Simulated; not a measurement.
# F16V8, r2SCAN: a self-consistent calculation at fixed positions

Program: an electronic-structure code (development build), plane waves with its own PAW datasets. The cell is disordered. It was generated, and needn't be a real material.

## Input

Lengths are in Å, energies in eV and positions fractional. Keys for the starting density, mixing and convergence are left out.

```yaml
crystal:
  lattice:
    - [6.645608, 0.888533, -0.387442]
    - [1.199409, 6.981554, 1.310808]
    - [-0.017428, 0.500963, 7.08096]
  atoms:
    - { symbol: F, position: [0.222331, 0.115517, 0.579193] }
    - { symbol: F, position: [0.967494, 0.001727, 0.146166] }
    - { symbol: F, position: [0.159339, 0.920393, 0.748789] }
    - { symbol: F, position: [0.708352, 0.836604, 0.237452] }
    - { symbol: F, position: [0.824358, 0.382639, 0.66708] }
    - { symbol: F, position: [0.465372, 0.590296, 0.81293] }
    - { symbol: F, position: [0.967913, 0.00309, 0.896093] }
    - { symbol: F, position: [0.945328, 0.432647, 0.454199] }
    - { symbol: F, position: [0.815931, 0.764895, 0.563833] }
    - { symbol: F, position: [0.931743, 0.847764, 0.741675] }
    - { symbol: F, position: [0.18224, 0.35369, 0.974554] }
    - { symbol: F, position: [0.189642, 0.817097, 0.1136] }
    - { symbol: F, position: [0.162089, 0.129258, 0.90609] }
    - { symbol: F, position: [0.941348, 0.327974, 0.90691] }
    - { symbol: F, position: [0.767277, 0.416303, 0.277748] }
    - { symbol: F, position: [0.969058, 0.15079, 0.646626] }
    - { symbol: V, position: [0.164376, 0.546465, 0.648045], spin: 2.0 }
    - { symbol: V, position: [0.938522, 0.626867, 0.066146], spin: 2.0 }
    - { symbol: V, position: [0.279213, 0.075376, 0.255439], spin: 2.0 }
    - { symbol: V, position: [0.537262, 0.64941, 0.47499], spin: 2.0 }
    - { symbol: V, position: [0.405788, 0.46932, 0.164992], spin: 2.0 }
    - { symbol: V, position: [0.646358, 0.114995, 0.51257], spin: 2.0 }
    - { symbol: V, position: [0.627037, 0.23087, 0.901027], spin: 2.0 }
    - { symbol: V, position: [0.483251, 0.862811, 0.942904], spin: 2.0 }
kpoints:
  mp_grid: { grid: [3, 3, 3], shift: [0.0, 0.0, 0.5] }
magnetization:
  spin_polarized: true
scf:
  occupations: { method: fermi_dirac, width: 0.0301 }
hamiltonian:
  pseudopotentials: { kind: paw }
  xc: r2scan
basis:
  ecutwfc: 500
```

## Result

- Free energy: -36252.1093 eV per cell, -1510.5046 eV per atom (its zero depends on the PAW datasets)
- Energy extrapolated to zero smearing: -36252.1090 eV per cell
- Valence electrons: 216
- k-points at the start of the run: 14
- Spin: collinear

Electrons near each atom are the smooth valence density's integral over a sphere (radii in Å: F 0.96, V 1.40). The spheres may overlap, only waves up to 11 Å⁻¹ are summed, and the values aren't ionic charges. The spin moments are the program's own, from other spheres that don't overlap.

| Atom | Electrons | Spin moment, μB |
|---|---|---|
| F 1 | 6.65 | -0.16 |
| F 2 | 6.69 | -0.20 |
| F 3 | 6.70 | -0.52 |
| F 4 | 6.65 | 0.01 |
| F 5 | 6.68 | -0.51 |
| F 6 | 6.69 | -0.02 |
| F 7 | 6.68 | -0.62 |
| F 8 | 6.71 | -0.15 |
| F 9 | 6.72 | -0.13 |
| F 10 | 6.71 | -0.39 |
| F 11 | 6.74 | -0.03 |
| F 12 | 6.69 | 0.04 |
| F 13 | 6.73 | -0.07 |
| F 14 | 6.70 | -0.37 |
| F 15 | 6.69 | 0.01 |
| F 16 | 6.65 | -0.63 |
| V 17 | 11.42 | -2.41 |
| V 18 | 11.40 | 2.42 |
| V 19 | 11.48 | 2.41 |
| V 20 | 11.55 | 2.48 |
| V 21 | 11.66 | -2.46 |
| V 22 | 11.46 | -2.48 |
| V 23 | 11.50 | 2.34 |
| V 24 | 11.55 | -2.39 |

Long-wave Fourier components of the smooth valence density, as its integral over the cell times exp(-iG·r), in electrons:

| h k l | d, Å | Re | Im |
|---|---|---|---|
| 0 0 1 | 6.816 | 14.1 | 16.8 |
| 0 1 0 | 6.644 | 4.34 | -3.02 |
| 1 0 0 | 6.388 | 17.0 | 0.53 |
| 0 1 1 | 5.588 | 15.1 | 6.18 |
| 1 1 0 | 5.523 | 6.54 | -15.4 |
| 1 0 -1 | 4.997 | 5.63 | -34.6 |
| 1 1 1 | 4.558 | 5.71 | 17.2 |
| 1 0 1 | 4.384 | 5.74 | 0.51 |
| 0 1 -1 | 4.213 | 0.69 | -5.68 |
| 1 1 -1 | 4.066 | 8.82 | -9.36 |
| 1 -1 0 | 4.031 | 7.87 | -0.06 |
| 1 -1 -1 | 3.925 | 16.3 | 3.51 |
| 0 1 2 | 3.441 | 11.2 | 4.51 |
| 0 0 2 | 3.408 | 8.83 | -11.8 |

This state isn't known to be the ground state.
